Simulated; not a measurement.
# Sn2Lu2Ag2Se5, r2SCAN: a self-consistent calculation at fixed positions

Program: an electronic-structure code (development build), plane waves with its own PAW datasets. The cell is a crystal's, with a point defect. It was generated, and needn't be a real material.

## Input

Lengths are in Å, energies in eV and positions fractional. Keys for the starting density, mixing and convergence are left out.

```yaml
crystal:
  lattice:
    - [4.179784, 0.020655, -0.002385]
    - [2.051556, -7.671952, -0.041658]
    - [0.00613, -0.056038, -10.690574]
  atoms:
    - { symbol: Sn, position: [0.742837, 0.509286, 0.761301] }
    - { symbol: Sn, position: [0.25748, 0.49278, 0.250562] }
    - { symbol: Lu, position: [0.981455, 0.994312, 0.00643] }
    - { symbol: Lu, position: [0.996905, 0.99515, 0.497887] }
    - { symbol: Ag, position: [0.459412, 0.089554, 0.748975] }
    - { symbol: Ag, position: [0.511848, 0.926922, 0.261731] }
    - { symbol: Se, position: [0.036363, 0.87893, 0.753581] }
    - { symbol: Se, position: [0.946486, 0.119994, 0.247921] }
    - { symbol: Se, position: [0.647315, 0.761198, 0.455201] }
    - { symbol: Se, position: [0.626156, 0.758935, 0.037296] }
    - { symbol: Se, position: [0.380671, 0.244983, 0.538699] }
kpoints:
  mp_grid: { grid: [5, 3, 2], shift: [0.5, 0.5, 0.0] }
magnetization:
  spin_polarized: false
scf:
  occupations: { method: fermi_dirac }
  lower_state_search: "off"
hamiltonian:
  pseudopotentials: { kind: paw }
  xc: r2scan
basis:
  ecutwfc: 500
```

## Result

- Free energy: -84169.4030 eV per cell, -7651.7639 eV per atom (its zero depends on the PAW datasets)
- Energy extrapolated to zero smearing: -84169.3428 eV per cell
- Valence electrons: 196
- k-points at the start of the run: 16
- Spin: not polarised

Electrons near each atom are the smooth valence density's integral over a sphere (radii in Å: Sn 1.40, Lu 1.40, Ag 1.40, Se 1.40). The spheres may overlap, only waves up to 11 Å⁻¹ are summed, and the values aren't ionic charges.

| Atom | Electrons |
|---|---|
| Sn 1 | 11.81 |
| Sn 2 | 11.78 |
| Lu 3 | 22.72 |
| Lu 4 | 22.78 |
| Ag 5 | 18.06 |
| Ag 6 | 18.24 |
| Se 7 | 15.07 |
| Se 8 | 15.17 |
| Se 9 | 15.13 |
| Se 10 | 15.05 |
| Se 11 | 15.05 |

Long-wave Fourier components of the smooth valence density, as its integral over the cell times exp(-iG·r), in electrons:

| h k l | d, Å | Re | Im |
|---|---|---|---|
| 0 0 1 | 10.690 | -15.0 | -5.37 |
| 0 1 0 | 7.682 | 76.2 | 15.2 |
| 0 1 1 | 6.269 | 4.12 | 11.7 |
| 0 1 -1 | 6.207 | -8.76 | 16.6 |
| 0 0 2 | 5.345 | -3.40 | -2.36 |
| 0 1 2 | 4.409 | 7.78 | 13.4 |
| 0 1 -2 | 4.366 | 25.7 | 14.5 |
| 1 0 0 | 4.043 | 7.41 | 12.0 |
| 1 1 0 | 4.023 | 4.19 | -2.12 |
| 0 2 0 | 3.841 | 36.9 | 3.29 |
| 1 0 -1 | 3.784 | 9.16 | 8.11 |
| 1 0 1 | 3.780 | 8.71 | 11.4 |
| 1 1 1 | 3.770 | 2.54 | -7.62 |
| 1 1 -1 | 3.760 | 18.8 | -9.04 |

This state isn't known to be the ground state.
